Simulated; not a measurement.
# Ca4Ag2P4, a composed functional: a self-consistent calculation at fixed positions

Program: an electronic-structure code (development build), plane waves with its own PAW datasets. The cell is a known structure type with other elements put in, at an estimated volume. It was generated, and needn't be a real material.

## Input

Lengths are in Å, energies in eV and positions fractional. Keys for the starting density, mixing and convergence are left out.

```yaml
crystal:
  lattice:
    - [4.166662, 0.0, 0.0]
    - [2.083331, -7.983478, 0.0]
    - [0.0, 0.0, -6.996835]
  atoms:
    - { symbol: Ca, position: [0.2991, 0.4018, 0.42792] }
    - { symbol: Ca, position: [0.7009, 0.5982, 0.92792] }
    - { symbol: Ca, position: [0.46511, 0.06978, 0.76894] }
    - { symbol: Ca, position: [0.53489, 0.93022, 0.26894] }
    - { symbol: Ag, position: [0.09901, 0.80198, 0.60833] }
    - { symbol: Ag, position: [0.90099, 0.19802, 0.10833] }
    - { symbol: P, position: [0.06242, 0.87516, 0.97878] }
    - { symbol: P, position: [0.93758, 0.12484, 0.47878] }
    - { symbol: P, position: [0.32034, 0.35932, 0.0047] }
    - { symbol: P, position: [0.67966, 0.64068, 0.5047] }
kpoints:
  mp_grid: { grid: [5, 3, 3], shift: [0.5, 0.5, 0.0] }
magnetization:
  spin_polarized: false
scf:
  occupations: { method: fermi_dirac }
  lower_state_search: "off"
hamiltonian:
  pseudopotentials: { kind: paw }
  xc:
    exchange: { pbe: { weight: 1.0, kappa: 0.668, mu: 0.1359 } }
    correlation: lda
basis:
  ecutwfc: 420
```

## Result

- Free energy: -25437.2361 eV per cell, -2543.7236 eV per atom (its zero depends on the PAW datasets)
- Energy extrapolated to zero smearing: -25437.1346 eV per cell
- Valence electrons: 98
- k-points at the start of the run: 16
- Spin: not polarised

Electrons near each atom are the smooth valence density's integral over a sphere (radii in Å: Ca 1.40, Ag 1.40, P 1.39). The spheres may overlap, only waves up to 11 Å⁻¹ are summed, and the values aren't ionic charges.

| Atom | Electrons |
|---|---|
| Ca 1 | 8.43 |
| Ca 2 | 8.43 |
| Ca 3 | 8.51 |
| Ca 4 | 8.51 |
| Ag 5 | 18.15 |
| Ag 6 | 18.15 |
| P 7 | 4.46 |
| P 8 | 4.46 |
| P 9 | 4.50 |
| P 10 | 4.50 |

Long-wave Fourier components of the smooth valence density, as its integral over the cell times exp(-iG·r), in electrons:

| h k l | d, Å | Re | Im |
|---|---|---|---|
| 0 1 0 | 7.984 | 13.7 | 0.00 |
| 0 1 1 | 5.262 | -17.8 | -17.3 |
| 0 1 -1 | 5.262 | 17.8 | -17.3 |
| 1 0 0 | 4.032 | 9.59 | 0.00 |
| 1 1 0 | 4.032 | 9.59 | 0.00 |
| 0 2 0 | 3.992 | -11.4 | 0.00 |
| 0 0 2 | 3.498 | 11.0 | -13.3 |
| 1 0 1 | 3.493 | 7.76 | 16.7 |
| 1 0 -1 | 3.493 | -7.76 | 16.7 |
| 1 1 1 | 3.493 | -7.76 | -16.7 |
| 1 1 -1 | 3.493 | 7.76 | -16.7 |
| 0 2 1 | 3.467 | 3.70 | -15.2 |
| 0 2 -1 | 3.467 | -3.70 | -15.2 |
| 1 2 0 | 3.281 | -1.84 | 0.00 |

This state isn't known to be the ground state.
